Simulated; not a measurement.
# I4C2H4, r2SCAN: a self-consistent calculation at fixed positions

Program: an electronic-structure code (development build), plane waves with its own PAW datasets. The cell is strained, with displaced atoms. It was generated, and needn't be a real material.

## Input

Lengths are in Å, energies in eV and positions fractional. Keys for the starting density, mixing and convergence are left out.

```yaml
crystal:
  lattice:
    - [-0.014562, -6.444118, 2.3383]
    - [3.624175, 0.011797, 2.348115]
    - [-3.626848, 0.004039, 7.048478]
  atoms:
    - { symbol: I, position: [0.727057, 0.709064, 0.689985] }
    - { symbol: I, position: [0.727504, 0.199488, 0.197538] }
    - { symbol: I, position: [0.274373, 0.051442, 0.056727] }
    - { symbol: I, position: [0.271702, 0.548191, 0.55841] }
    - { symbol: C, position: [0.994617, 0.489555, 0.505666] }
    - { symbol: C, position: [0.004873, 0.001886, 0.996687] }
    - { symbol: H, position: [0.002606, 0.607266, 0.370541] }
    - { symbol: H, position: [0.007774, 0.099703, 0.883391] }
    - { symbol: H, position: [0.000948, 0.25747, 0.495733] }
    - { symbol: H, position: [0.998447, 0.772995, 0.984938] }
kpoints:
  mp_grid: { grid: [3, 4, 3], shift: [0.0, 0.5, 0.5] }
magnetization:
  spin_polarized: false
scf:
  occupations: { method: gaussian, width: 0.0172 }
  lower_state_search: "off"
hamiltonian:
  pseudopotentials: { kind: paw }
  xc: r2scan
basis:
  ecutwfc: 500
```

## Result

- Free energy: -30677.6991 eV per cell, -3067.7699 eV per atom (its zero depends on the PAW datasets)
- Energy extrapolated to zero smearing: -30677.6991 eV per cell
- Valence electrons: 80
- k-points at the start of the run: 18
- Spin: not polarised

Electrons near each atom are the smooth valence density's integral over a sphere (radii in Å: I 1.40, C 1.06, H 0.66). The spheres may overlap, only waves up to 11 Å⁻¹ are summed, and the values aren't ionic charges.

| Atom | Electrons |
|---|---|
| I 1 | 15.14 |
| I 2 | 15.10 |
| I 3 | 15.15 |
| I 4 | 15.13 |
| C 5 | 4.26 |
| C 6 | 4.42 |
| H 7 | 0.83 |
| H 8 | 1.08 |
| H 9 | 0.99 |
| H 10 | 0.98 |

Long-wave Fourier components of the smooth valence density, as its integral over the cell times exp(-iG·r), in electrons:

| h k l | d, Å | Re | Im |
|---|---|---|---|
| 0 0 1 | 7.544 | -0.57 | 0.10 |
| 1 0 0 | 6.448 | 1.96 | -0.04 |
| 1 0 1 | 5.811 | 0.35 | -0.62 |
| 1 0 -1 | 4.318 | -0.44 | -1.02 |
| 0 1 0 | 4.242 | 0.76 | -0.24 |
| 1 1 0 | 3.835 | -0.58 | 0.42 |
| 0 1 1 | 3.775 | 6.54 | -27.4 |
| 0 0 2 | 3.772 | 6.80 | -29.7 |
| 1 0 2 | 3.771 | 6.76 | -29.5 |
| 1 1 1 | 3.764 | 6.46 | -31.4 |
| 0 1 -1 | 3.625 | 52.0 | -0.21 |
| 2 0 1 | 3.338 | 0.72 | 0.36 |
| 1 -1 0 | 3.310 | 0.29 | 0.71 |
| 2 0 0 | 3.224 | -33.8 | 0.05 |

This state isn't known to be the ground state.
